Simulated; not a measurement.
# Sb6Ag8Ce2, a composed functional: a self-consistent calculation at fixed positions

Program: an electronic-structure code (development build), plane waves with its own PAW datasets. The cell is a slab in vacuum. It was generated, and needn't be a real material.

## Input

Lengths are in Å, energies in eV and positions fractional. Keys for the starting density, mixing and convergence are left out.

```yaml
crystal:
  lattice:
    - [26.571807, 0.0, 0.0]
    - [0.056024, 4.698011, 0.0]
    - [0.0, 0.0, 13.29162]
  atoms:
    - { symbol: Sb, position: [0.740792, 0.479468, 0.119675] }
    - { symbol: Sb, position: [0.244744, 0.219042, 0.066154] }
    - { symbol: Sb, position: [0.066378, 0.307758, 0.221588] }
    - { symbol: Sb, position: [0.572068, 0.074356, 0.169526] }
    - { symbol: Sb, position: [0.415344, 0.638756, 0.028237] }
    - { symbol: Sb, position: [0.894696, 0.901645, 0.273706] }
    - { symbol: Ag, position: [0.608806, 0.536287, 0.071724] }
    - { symbol: Ag, position: [0.10979, 0.301148, 0.030896] }
    - { symbol: Ag, position: [0.872648, 0.418812, 0.16349] }
    - { symbol: Ag, position: [0.377293, 0.149267, 0.114757] }
    - { symbol: Ag, position: [0.174274, 0.279088, 0.259384] }
    - { symbol: Ag, position: [0.680039, 0.004725, 0.204628] }
    - { symbol: Ag, position: [0.282861, 0.203958, 0.296084] }
    - { symbol: Ag, position: [0.783878, 0.946671, 0.237695] }
    - { symbol: Ce, position: [0.993847, 0.853452, 0.093804] }
    - { symbol: Ce, position: [0.481697, 0.623746, 0.251808] }
kpoints:
  mp_grid: { grid: [1, 4, 1], shift: [0.0, 0.5, 0.0] }
magnetization:
  spin_polarized: false
scf:
  occupations: { method: gaussian, width: 0.1055 }
  lower_state_search: "off"
hamiltonian:
  pseudopotentials: { kind: paw }
  xc: { exchange: pbe, correlation: pbe }
basis:
  ecutwfc: 420
```

## Result

- Free energy: -112769.6347 eV per cell, -7048.1022 eV per atom (its zero depends on the PAW datasets)
- Energy extrapolated to zero smearing: -112769.4831 eV per cell
- Valence electrons: 266
- k-points at the start of the run: 2
- Spin: not polarised

Electrons near each atom are the smooth valence density's integral over a sphere (radii in Å: Sb 1.40, Ag 1.40, Ce 1.40). The spheres may overlap, only waves up to 11 Å⁻¹ are summed, and the values aren't ionic charges.

| Atom | Electrons |
|---|---|
| Sb 1 | 12.87 |
| Sb 2 | 12.77 |
| Sb 3 | 12.98 |
| Sb 4 | 13.02 |
| Sb 5 | 12.94 |
| Sb 6 | 12.96 |
| Ag 7 | 17.87 |
| Ag 8 | 17.86 |
| Ag 9 | 17.90 |
| Ag 10 | 17.90 |
| Ag 11 | 17.84 |
| Ag 12 | 17.89 |
| Ag 13 | 17.81 |
| Ag 14 | 17.89 |
| Ce 15 | 9.19 |
| Ce 16 | 9.20 |

Long-wave Fourier components of the smooth valence density, as its integral over the cell times exp(-iG·r), in electrons:

| h k l | d, Å | Re | Im |
|---|---|---|---|
| 1 0 0 | 26.570 | -0.90 | 1.79 |
| 0 0 1 | 13.292 | 114 | -190 |
| 2 0 0 | 13.285 | -26.8 | -8.28 |
| 1 0 1 | 11.887 | 3.61 | -6.22 |
| 1 0 -1 | 11.887 | -28.9 | 5.04 |
| 2 0 1 | 9.396 | 4.94 | 15.8 |
| 2 0 -1 | 9.396 | 5.74 | -42.6 |
| 3 0 0 | 8.857 | -4.39 | -5.66 |
| 3 0 1 | 7.370 | 18.2 | -9.67 |
| 3 0 -1 | 7.370 | 6.33 | -28.3 |
| 0 0 2 | 6.646 | -58.6 | -102 |
| 4 0 0 | 6.643 | -31.8 | -4.12 |
| 1 0 2 | 6.447 | 9.30 | -15.9 |
| 1 0 -2 | 6.447 | -45.3 | -43.7 |

This state isn't known to be the ground state.
